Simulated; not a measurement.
# S6Sc2, BLYP: a self-consistent calculation at fixed positions

Program: an electronic-structure code (development build), plane waves with its own PAW datasets. The cell is a known structure type with other elements put in, at an estimated volume. It was generated, and needn't be a real material.

## Input

Lengths are in Å, energies in eV and positions fractional. Keys for the starting density, mixing and convergence are left out.

```yaml
crystal:
  lattice:
    - [2.874454, -5.554882, 0.0]
    - [2.874454, -2.033724, -5.169206]
    - [6.804621, 0.0, 0.0]
  atoms:
    - { symbol: S, position: [0.38, 0.75, 0.75] }
    - { symbol: S, position: [0.12, 0.38, 0.75] }
    - { symbol: S, position: [0.75, 0.12, 0.75] }
    - { symbol: S, position: [0.62, 0.25, 0.25] }
    - { symbol: S, position: [0.88, 0.62, 0.25] }
    - { symbol: S, position: [0.25, 0.88, 0.25] }
    - { symbol: Sc, position: [0.0, 0.0, 0.0] }
    - { symbol: Sc, position: [0.5, 0.5, 0.5] }
kpoints:
  mp_grid: { grid: [4, 4, 3], shift: [0.5, 0.5, 0.0] }
magnetization:
  spin_polarized: false
scf:
  occupations: { method: cold, width: 0.0139 }
  lower_state_search: "off"
hamiltonian:
  pseudopotentials: { kind: paw }
  xc: blyp
basis:
  ecutwfc: 420
```

## Result

- Free energy: -9726.3316 eV per cell, -1215.7914 eV per atom (its zero depends on the PAW datasets)
- Energy extrapolated to zero smearing: -9726.3314 eV per cell
- Valence electrons: 58
- k-points at the start of the run: 16
- Spin: not polarised

Electrons near each atom are the smooth valence density's integral over a sphere (radii in Å: S 1.32, Sc 1.40). The spheres may overlap, only waves up to 11 Å⁻¹ are summed, and the values aren't ionic charges.

| Atom | Electrons |
|---|---|
| S 1 | 5.13 |
| S 2 | 5.13 |
| S 3 | 5.13 |
| S 4 | 5.13 |
| S 5 | 5.13 |
| S 6 | 5.13 |
| Sc 7 | 9.92 |
| Sc 8 | 9.92 |

Long-wave Fourier components of the smooth valence density, as its integral over the cell times exp(-iG·r), in electrons:

| h k l | d, Å | Re | Im |
|---|---|---|---|
| 0 1 1 | 4.591 | 19.7 | 0.00 |
| 1 0 1 | 4.591 | 19.7 | 0.00 |
| 1 1 0 | 4.591 | 19.7 | 0.00 |
| 0 1 -1 | 3.380 | 11.6 | 0.00 |
| 1 0 -1 | 3.380 | 11.6 | 0.00 |
| 1 1 2 | 3.380 | 11.6 | 0.00 |
| 1 2 1 | 3.127 | 5.22 | 0.00 |
| 1 -1 0 | 3.127 | 5.22 | 0.00 |
| 2 1 1 | 3.127 | 5.22 | 0.00 |
| 0 0 2 | 2.884 | -2.25 | 0.00 |
| 1 2 2 | 2.749 | -10.7 | 0.00 |
| 1 2 0 | 2.749 | 10.7 | 0.00 |
| 1 -1 1 | 2.749 | -10.7 | 0.00 |
| 1 -1 -1 | 2.749 | 10.7 | 0.00 |

This state isn't known to be the ground state.
